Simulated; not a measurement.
# HoP2Mn2, PBE: a self-consistent calculation at fixed positions

Program: an electronic-structure code (development build), plane waves with its own PAW datasets. The cell is a known structure type with other elements put in, then strained and with its atoms displaced. It was generated, and needn't be a real material.

## Input

Lengths are in Å, energies in eV and positions fractional. Keys for the starting density, mixing and convergence are left out.

```yaml
crystal:
  lattice:
    - [2.035274, 3.495051, 0.125428]
    - [-2.052981, 3.505275, 0.072755]
    - [0.089427, 0.194265, 6.952082]
  atoms:
    - { symbol: Ho, position: [0.02294, 0.015364, 0.001635] }
    - { symbol: P, position: [0.302229, 0.314406, 0.258517] }
    - { symbol: P, position: [0.738464, 0.634026, 0.72101] }
    - { symbol: Mn, position: [0.314435, 0.306015, 0.63295] }
    - { symbol: Mn, position: [0.679085, 0.631585, 0.388666] }
kpoints:
  mp_grid: { grid: [5, 5, 3], shift: [0.5, 0.5, 0.0] }
magnetization:
  spin_polarized: false
scf:
  occupations: { method: fermi_dirac }
  lower_state_search: "off"
hamiltonian:
  pseudopotentials: { kind: paw }
  xc: pbe
basis:
  ecutwfc: 420
```

## Result

- Free energy: -20627.6137 eV per cell, -4125.5227 eV per atom (its zero depends on the PAW datasets)
- Energy extrapolated to zero smearing: -20627.1463 eV per cell
- Valence electrons: 61
- k-points at the start of the run: 38
- Spin: not polarised

Electrons near each atom are the smooth valence density's integral over a sphere (radii in Å: Ho 1.40, P 1.39, Mn 1.40). The spheres may overlap, only waves up to 11 Å⁻¹ are summed, and the values aren't ionic charges.

| Atom | Electrons |
|---|---|
| Ho 1 | 18.88 |
| P 2 | 4.57 |
| P 3 | 4.85 |
| Mn 4 | 14.55 |
| Mn 5 | 14.41 |

Long-wave Fourier components of the smooth valence density, as its integral over the cell times exp(-iG·r), in electrons:

| h k l | d, Å | Re | Im |
|---|---|---|---|
| 0 0 1 | 6.942 | -1.96 | 1.10 |
| 0 1 0 | 3.538 | 0.72 | -4.22 |
| 1 0 0 | 3.519 | 4.59 | -2.25 |
| 1 1 0 | 3.496 | -1.42 | -6.43 |
| 0 0 2 | 3.471 | 11.1 | -1.02 |
| 1 0 1 | 3.205 | 30.1 | -2.90 |
| 1 1 1 | 3.196 | 13.2 | -3.77 |
| 0 1 1 | 3.160 | 31.5 | 0.38 |
| 0 1 -1 | 3.145 | 12.9 | -2.10 |
| 1 0 -1 | 3.077 | 10.1 | -3.23 |
| 1 1 -1 | 3.054 | 30.9 | 2.73 |
| 1 0 2 | 2.536 | -4.25 | 0.01 |
| 1 1 2 | 2.536 | 27.6 | -1.62 |
| 0 1 2 | 2.485 | -2.61 | -1.86 |

This state isn't known to be the ground state.
